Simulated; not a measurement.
# Sb4Ti2, a composed functional: a self-consistent calculation at fixed positions

Program: an electronic-structure code (development build), plane waves with its own PAW datasets. The cell is a known structure type with other elements put in, then strained and with its atoms displaced. It was generated, and needn't be a real material.

## Input

Lengths are in Å, energies in eV and positions fractional. Keys for the starting density, mixing and convergence are left out.

```yaml
crystal:
  lattice:
    - [-0.045587, 3.593653, 0.005855]
    - [4.998491, -1.860988, -0.004468]
    - [-0.943626, 1.797117, -7.101023]
  atoms:
    - { symbol: Sb, position: [0.415042, 0.703091, 0.89284] }
    - { symbol: Sb, position: [0.580087, 0.299338, 0.10792] }
    - { symbol: Sb, position: [0.818568, 0.229599, 0.539945] }
    - { symbol: Sb, position: [0.139248, 0.754362, 0.472736] }
    - { symbol: Ti, position: [0.154909, 0.125471, 0.80653] }
    - { symbol: Ti, position: [0.831443, 0.882536, 0.187008] }
kpoints:
  mp_grid: { grid: [6, 4, 3], shift: [0.5, 0.5, 0.5] }
magnetization:
  spin_polarized: false
scf:
  occupations: { method: fermi_dirac }
  lower_state_search: "off"
hamiltonian:
  pseudopotentials: { kind: paw }
  xc: { exchange: r2scan, correlation: pbe }
basis:
  ecutwfc: 500
```

## Result

- Free energy: -31005.1597 eV per cell, -5167.5266 eV per atom (its zero depends on the PAW datasets)
- Energy extrapolated to zero smearing: -31005.0957 eV per cell
- Valence electrons: 84
- k-points at the start of the run: 36
- Spin: not polarised

Electrons near each atom are the smooth valence density's integral over a sphere (radii in Å: Sb 1.40, Ti 1.40). The spheres may overlap, only waves up to 11 Å⁻¹ are summed, and the values aren't ionic charges.

| Atom | Electrons |
|---|---|
| Sb 1 | 13.26 |
| Sb 2 | 13.25 |
| Sb 3 | 13.32 |
| Sb 4 | 13.26 |
| Ti 5 | 10.97 |
| Ti 6 | 10.89 |

Long-wave Fourier components of the smooth valence density, as its integral over the cell times exp(-iG·r), in electrons:

| h k l | d, Å | Re | Im |
|---|---|---|---|
| 0 0 1 | 7.104 | 2.69 | 1.16 |
| 0 1 0 | 4.933 | 8.77 | -0.22 |
| 0 1 -1 | 4.320 | -5.13 | -0.30 |
| 0 1 1 | 3.829 | 0.91 | 0.15 |
| 0 0 2 | 3.552 | 10.6 | -1.98 |
| 1 -1 1 | 3.342 | 6.89 | 1.07 |
| 1 0 0 | 3.293 | 1.68 | 1.42 |
| 1 -1 0 | 3.280 | -4.20 | -0.32 |
| 1 0 1 | 3.226 | -4.90 | -0.34 |
| 0 1 -2 | 3.076 | 9.61 | 2.07 |
| 1 -1 2 | 2.820 | -32.4 | -1.11 |
| 1 0 -1 | 2.796 | -30.4 | -1.46 |
| 0 1 2 | 2.722 | -22.5 | 0.34 |
| 1 -1 -1 | 2.712 | 23.5 | 2.05 |

This state isn't known to be the ground state.
